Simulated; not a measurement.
# Al3In3Si2Ni, r2SCAN: a self-consistent calculation at fixed positions

Program: an electronic-structure code (development build), plane waves with its own PAW datasets. The cell is a known structure type with other elements put in, at an estimated volume. It was generated, and needn't be a real material.

## Input

Lengths are in Å, energies in eV and positions fractional. Keys for the starting density, mixing and convergence are left out.

```yaml
crystal:
  lattice:
    - [6.81411, 0.0, 0.0]
    - [0.0, 6.81411, 0.0]
    - [0.0, 0.0, 4.076344]
  atoms:
    - { symbol: Al, position: [0.2268, 0.0, 0.5] }
    - { symbol: Al, position: [0.7732, 0.7732, 0.5] }
    - { symbol: Al, position: [0.0, 0.2268, 0.5] }
    - { symbol: In, position: [0.5963, 0.0, 0.0] }
    - { symbol: In, position: [0.4037, 0.4037, 0.0] }
    - { symbol: In, position: [0.0, 0.5963, 0.0] }
    - { symbol: Si, position: [0.33333, 0.66667, 0.5] }
    - { symbol: Si, position: [0.66667, 0.33333, 0.5] }
    - { symbol: Ni, position: [0.0, 0.0, 0.0] }
kpoints:
  mp_grid: { grid: [3, 3, 5], shift: [0.5, 0.5, 0.5] }
magnetization:
  spin_polarized: false
scf:
  occupations: { method: gaussian, width: 0.034 }
  lower_state_search: "off"
hamiltonian:
  pseudopotentials: { kind: paw }
  xc: r2scan
basis:
  ecutwfc: 500
```

## Result

- Free energy: -25575.8016 eV per cell, -2841.7557 eV per atom (its zero depends on the PAW datasets)
- Energy extrapolated to zero smearing: -25575.8009 eV per cell
- Valence electrons: 74
- k-points at the start of the run: 12
- Spin: not polarised

Electrons near each atom are the smooth valence density's integral over a sphere (radii in Å: Al 1.40, In 1.40, Si 1.40, Ni 1.38). The spheres may overlap, only waves up to 11 Å⁻¹ are summed, and the values aren't ionic charges.

| Atom | Electrons |
|---|---|
| Al 1 | 2.25 |
| Al 2 | 1.88 |
| Al 3 | 2.25 |
| In 4 | 11.43 |
| In 5 | 11.48 |
| In 6 | 11.43 |
| Si 7 | 3.11 |
| Si 8 | 3.11 |
| Ni 9 | 17.57 |

Long-wave Fourier components of the smooth valence density, as its integral over the cell times exp(-iG·r), in electrons:

| h k l | d, Å | Re | Im |
|---|---|---|---|
| 0 1 0 | 6.814 | 9.32 | -0.01 |
| 1 0 0 | 6.814 | 9.32 | -0.01 |
| 1 1 0 | 4.818 | 6.78 | 18.5 |
| 1 -1 0 | 4.818 | 9.05 | 0.00 |
| 0 0 1 | 4.076 | 35.9 | 0.00 |
| 0 1 1 | 3.498 | 9.53 | 0.02 |
| 0 1 -1 | 3.498 | 9.53 | 0.02 |
| 1 0 1 | 3.498 | 9.53 | 0.02 |
| 1 0 -1 | 3.498 | 9.53 | 0.02 |
| 0 2 0 | 3.407 | 26.6 | -0.03 |
| 2 0 0 | 3.407 | 26.6 | -0.03 |
| 1 1 1 | 3.112 | 1.81 | 17.1 |
| 1 1 -1 | 3.112 | 1.81 | 17.1 |
| 1 -1 1 | 3.112 | 9.31 | 0.00 |

This state isn't known to be the ground state.
